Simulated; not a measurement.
# Cl4Se4, PBE: a self-consistent calculation at fixed positions

Program: an electronic-structure code (development build), plane waves with its own PAW datasets. The cell is disordered. It was generated, and needn't be a real material.

## Input

Lengths are in Å, energies in eV and positions fractional. Keys for the starting density, mixing and convergence are left out.

```yaml
crystal:
  lattice:
    - [5.739117, -0.475543, -0.937899]
    - [-1.089378, 5.797616, -0.228932]
    - [-1.28052, 1.655255, 6.842663]
  atoms:
    - { symbol: Cl, position: [0.269119, 0.639218, 0.177598] }
    - { symbol: Cl, position: [0.788089, 0.793558, 0.062692] }
    - { symbol: Cl, position: [0.838242, 0.979357, 0.422967] }
    - { symbol: Cl, position: [0.583669, 0.287068, 0.073734] }
    - { symbol: Se, position: [0.924414, 0.49504, 0.440123] }
    - { symbol: Se, position: [0.305205, 0.801611, 0.749928] }
    - { symbol: Se, position: [0.052121, 0.165574, 0.833184] }
    - { symbol: Se, position: [0.452705, 0.347885, 0.593582] }
kpoints:
  mp_grid: { grid: [4, 3, 3], shift: [0.5, 0.0, 0.0] }
magnetization:
  spin_polarized: false
scf:
  occupations: { method: fermi_dirac }
  lower_state_search: "off"
hamiltonian:
  pseudopotentials: { kind: paw }
  xc: pbe
basis:
  ecutwfc: 420
```

## Result

- Free energy: -26189.3254 eV per cell, -3273.6657 eV per atom (its zero depends on the PAW datasets)
- Energy extrapolated to zero smearing: -26189.1673 eV per cell
- Valence electrons: 92
- k-points at the start of the run: 18
- Spin: not polarised

Electrons near each atom are the smooth valence density's integral over a sphere (radii in Å: Cl 1.28, Se 1.40). The spheres may overlap, only waves up to 11 Å⁻¹ are summed, and the values aren't ionic charges.

| Atom | Electrons |
|---|---|
| Cl 1 | 6.00 |
| Cl 2 | 5.99 |
| Cl 3 | 6.01 |
| Cl 4 | 6.00 |
| Se 5 | 14.43 |
| Se 6 | 14.41 |
| Se 7 | 14.43 |
| Se 8 | 14.46 |

Long-wave Fourier components of the smooth valence density, as the integral over the cell of the density times exp(-iG·r), in electrons:

| h k l | d, Å | Re | Im |
|---|---|---|---|
| 0 0 1 | 6.633 | -9.94 | 16.4 |
| 0 1 0 | 5.645 | -8.25 | -5.60 |
| 1 0 0 | 5.364 | 6.10 | -7.73 |
| 1 0 -1 | 4.995 | -21.2 | 0.44 |
| 0 1 1 | 4.652 | 22.8 | 16.1 |
| 1 -1 -1 | 4.440 | 8.33 | 4.04 |
| 1 -1 0 | 4.332 | -1.29 | -1.77 |
| 0 1 -1 | 4.016 | 9.15 | -5.91 |
| 1 0 1 | 3.655 | 19.5 | -7.11 |
| 1 1 0 | 3.559 | 9.49 | -2.07 |
| 1 0 -2 | 3.317 | 6.80 | -7.10 |
| 0 0 2 | 3.316 | 0.55 | 1.16 |
| 1 1 -1 | 3.293 | -7.54 | -20.1 |
| 1 -1 -2 | 3.268 | 20.5 | -6.82 |

This state isn't known to be the ground state.
